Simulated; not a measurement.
# BaSnAg2Se4, a composed functional: a self-consistent calculation at fixed positions

Program: an electronic-structure code (development build), plane waves with its own PAW datasets. The cell is strained, with displaced atoms. It was generated, and needn't be a real material.

## Input

Lengths are in Å, energies in eV and positions fractional. Keys for the starting density, mixing and convergence are left out.

```yaml
crystal:
  lattice:
    - [-3.647772, 3.84942, 4.294667]
    - [3.667665, -3.724773, 4.199527]
    - [3.557787, 3.639396, -4.18255]
  atoms:
    - { symbol: Ba, position: [0.002321, 0.999295, 0.001935] }
    - { symbol: Sn, position: [0.486086, 0.487595, 0.014326] }
    - { symbol: Ag, position: [0.688885, 0.184771, 0.50485] }
    - { symbol: Ag, position: [0.311315, 0.815913, 0.494649] }
    - { symbol: Se, position: [0.519527, 0.537616, 0.38886] }
    - { symbol: Se, position: [0.163827, 0.113634, 0.604409] }
    - { symbol: Se, position: [0.484002, 0.894821, 0.012896] }
    - { symbol: Se, position: [0.86139, 0.447607, 0.985574] }
kpoints:
  mp_grid: { grid: [3, 3, 4], shift: [0.0, 0.0, 0.0] }
magnetization:
  spin_polarized: false
scf:
  occupations: { method: fermi_dirac, width: 0.0175 }
  lower_state_search: "off"
hamiltonian:
  pseudopotentials: { kind: paw }
  xc: { exchange: r2scan, correlation: pbe }
basis:
  ecutwfc: 500
```

## Result

- Free energy: -49126.2434 eV per cell, -6140.7804 eV per atom (its zero depends on the PAW datasets)
- Energy extrapolated to zero smearing: -49126.2434 eV per cell
- Valence electrons: 126
- k-points at the start of the run: 19
- Spin: not polarised

Electrons near each atom are the smooth valence density's integral over a sphere (radii in Å: Ba 1.40, Sn 1.40, Ag 1.40, Se 1.40). The spheres may overlap, only waves up to 11 Å⁻¹ are summed, and the values aren't ionic charges.

| Atom | Electrons |
|---|---|
| Ba 1 | 7.28 |
| Sn 2 | 12.34 |
| Ag 3 | 18.04 |
| Ag 4 | 18.07 |
| Se 5 | 15.29 |
| Se 6 | 15.22 |
| Se 7 | 15.04 |
| Se 8 | 15.08 |

Long-wave Fourier components of the smooth valence density, as its integral over the cell times exp(-iG·r), in electrons:

| h k l | d, Å | Re | Im |
|---|---|---|---|
| 1 0 0 | 5.699 | -28.9 | -2.07 |
| 0 1 -1 | 5.534 | -27.8 | -6.05 |
| 0 1 0 | 5.516 | 3.49 | -2.75 |
| 1 0 -1 | 5.488 | 1.61 | 0.16 |
| 1 -1 0 | 5.261 | -11.7 | -2.59 |
| 0 0 1 | 5.137 | -9.02 | -1.45 |
| 1 1 -1 | 4.246 | -32.3 | 4.13 |
| 1 -1 1 | 3.742 | 7.64 | 0.50 |
| 1 -1 -1 | 3.612 | -1.30 | 3.85 |
| 2 0 -1 | 3.332 | 32.7 | 37.9 |
| 1 1 0 | 3.312 | 27.7 | -33.0 |
| 0 2 -1 | 3.277 | 28.7 | 38.3 |
| 1 1 -2 | 3.234 | 24.6 | -32.1 |
| 2 -1 0 | 3.147 | 4.00 | -28.0 |

This state isn't known to be the ground state.
